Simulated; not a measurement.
# La2Au2Ge2, PBE: a self-consistent calculation at fixed positions

Program: an electronic-structure code (development build), plane waves with its own PAW datasets. The cell matches entry 1510164 of the Crystallography Open Database, at 1.047 times its volume per atom.

## Input

Lengths are in Å, energies in eV and positions fractional. Keys for the starting density, mixing and convergence are left out.

```yaml
crystal:
  lattice:
    - [4.530684, 0.0, 0.0]
    - [-2.265342, 3.923692, 0.0]
    - [0.0, 0.0, 8.286116]
  atoms:
    - { symbol: La, position: [0.0, 0.0, 0.0096] }
    - { symbol: La, position: [0.0, 0.0, 0.5096] }
    - { symbol: Au, position: [0.3333, 0.6667, 0.25] }
    - { symbol: Au, position: [0.6666, 0.3333, 0.75] }
    - { symbol: Ge, position: [0.3333, 0.6667, 0.7773] }
    - { symbol: Ge, position: [0.6666, 0.3333, 0.2773] }
kpoints:
  mp_grid: { grid: [5, 5, 2], shift: [0.0, 0.0, 0.5] }
magnetization:
  spin_polarized: false
scf:
  occupations: { method: fermi_dirac }
  lower_state_search: "off"
hamiltonian:
  pseudopotentials: { kind: paw }
  xc: pbe
basis:
  ecutwfc: 420
```

## Result

- Free energy: -47394.1205 eV per cell, -7899.0201 eV per atom (its zero depends on the PAW datasets)
- Energy extrapolated to zero smearing: -47394.0901 eV per cell
- Valence electrons: 88
- k-points at the start of the run: 15
- Spin: not polarised

Electrons near each atom are the smooth valence density's integral over a sphere (radii in Å: La 1.40, Au 1.40, Ge 1.40). The spheres may overlap, only waves up to 11 Å⁻¹ are summed, and the values aren't ionic charges.

| Atom | Electrons |
|---|---|
| La 1 | 8.13 |
| La 2 | 8.13 |
| Au 3 | 17.96 |
| Au 4 | 17.96 |
| Ge 5 | 13.03 |
| Ge 6 | 13.03 |

Long-wave Fourier components of the smooth valence density, as its integral over the cell times exp(-iG·r), in electrons:

| h k l | d, Å | Re | Im |
|---|---|---|---|
| 0 0 2 | 4.143 | -38.2 | 6.15 |
| 0 1 0 | 3.924 | -13.7 | 0.00 |
| 1 0 0 | 3.924 | -13.8 | -0.01 |
| 1 -1 0 | 3.924 | -13.8 | -0.01 |
| 0 1 1 | 3.546 | 4.99 | 3.19 |
| 0 1 -1 | 3.546 | -4.99 | 3.19 |
| 1 0 1 | 3.546 | -4.99 | -3.19 |
| 1 0 -1 | 3.546 | 4.99 | -3.19 |
| 1 -1 1 | 3.546 | 4.99 | 3.19 |
| 1 -1 -1 | 3.546 | -4.99 | 3.19 |
| 0 1 2 | 2.849 | 27.1 | -4.04 |
| 0 1 -2 | 2.849 | 27.1 | 4.04 |
| 1 0 2 | 2.849 | 27.1 | -4.04 |
| 1 0 -2 | 2.849 | 27.1 | 4.05 |

This state isn't known to be the ground state.
